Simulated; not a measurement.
# S2Be2Cu2, a composed functional: a self-consistent calculation at fixed positions

Program: an electronic-structure code (development build), plane waves with its own PAW datasets. The cell is a known structure type with other elements put in, at an estimated volume. It was generated, and needn't be a real material.

## Input

Lengths are in Å, energies in eV and positions fractional. Keys for the starting density, mixing and convergence are left out.

```yaml
crystal:
  lattice:
    - [3.6272463, 0.0, 0.0]
    - [0.0, 3.6272463, 0.0]
    - [0.0, 0.0, 6.03361509]
  atoms:
    - { symbol: S, position: [0.25, 0.25, 0.723] }
    - { symbol: S, position: [0.75, 0.75, 0.277] }
    - { symbol: Be, position: [0.25, 0.25, 0.151] }
    - { symbol: Be, position: [0.75, 0.75, 0.849] }
    - { symbol: Cu, position: [0.75, 0.25, 0.5], spin: 1.0 }
    - { symbol: Cu, position: [0.25, 0.75, 0.5], spin: 1.0 }
kpoints:
  mp_grid: { grid: [5, 5, 3], shift: [0, 0, 0] }
magnetization:
  spin_polarized: true
scf:
  occupations: { method: gaussian, width: 0.121 }
hamiltonian:
  pseudopotentials: { kind: paw }
  xc:
    exchange: pbe
    correlation: pbe
    exx: { coeff: 0.432, omega: 0.153 }
basis:
  ecutwfc: 420
```

## Result

- Free energy: -15235.5546 eV per cell, -2539.2591 eV per atom (its zero depends on the PAW datasets)
- Energy extrapolated to zero smearing: -15235.5530 eV per cell
- Valence electrons: 54
- k-points at the start of the run: 12
- Spin: collinear, with every site's spin moment under 0.01 μB

Electrons near each atom are the smooth valence density's integral over a sphere (radii in Å: S 1.32, Be 1.31, Cu 1.40). The spheres may overlap, only waves up to 11 Å⁻¹ are summed, and the values aren't ionic charges.

| Atom | Electrons |
|---|---|
| S 1 | 5.58 |
| S 2 | 5.58 |
| Be 3 | 1.28 |
| Be 4 | 1.28 |
| Cu 5 | 19.32 |
| Cu 6 | 19.32 |

Long-wave Fourier components of the smooth valence density, as its integral over the cell times exp(-iG·r), in electrons:

| h k l | d, Å | Re | Im |
|---|---|---|---|
| 0 0 1 | 6.034 | -35.3 | 0.00 |
| 0 1 1 | 3.109 | 4.67 | 0.00 |
| 0 1 -1 | 3.109 | -4.67 | 0.00 |
| 1 0 1 | 3.109 | 4.67 | 0.00 |
| 1 0 -1 | 3.109 | -4.67 | 0.00 |
| 0 0 2 | 3.017 | 24.1 | 0.00 |
| 1 1 0 | 2.565 | 22.9 | 0.00 |
| 1 -1 0 | 2.565 | -22.9 | 0.00 |
| 1 1 1 | 2.360 | -25.4 | 0.00 |
| 1 1 -1 | 2.360 | -25.4 | 0.00 |
| 1 -1 1 | 2.360 | 25.4 | 0.00 |
| 1 -1 -1 | 2.360 | 25.4 | 0.00 |
| 0 1 2 | 2.319 | -1.01 | 0.00 |
| 0 1 -2 | 2.319 | 1.01 | 0.00 |

This state isn't known to be the ground state.
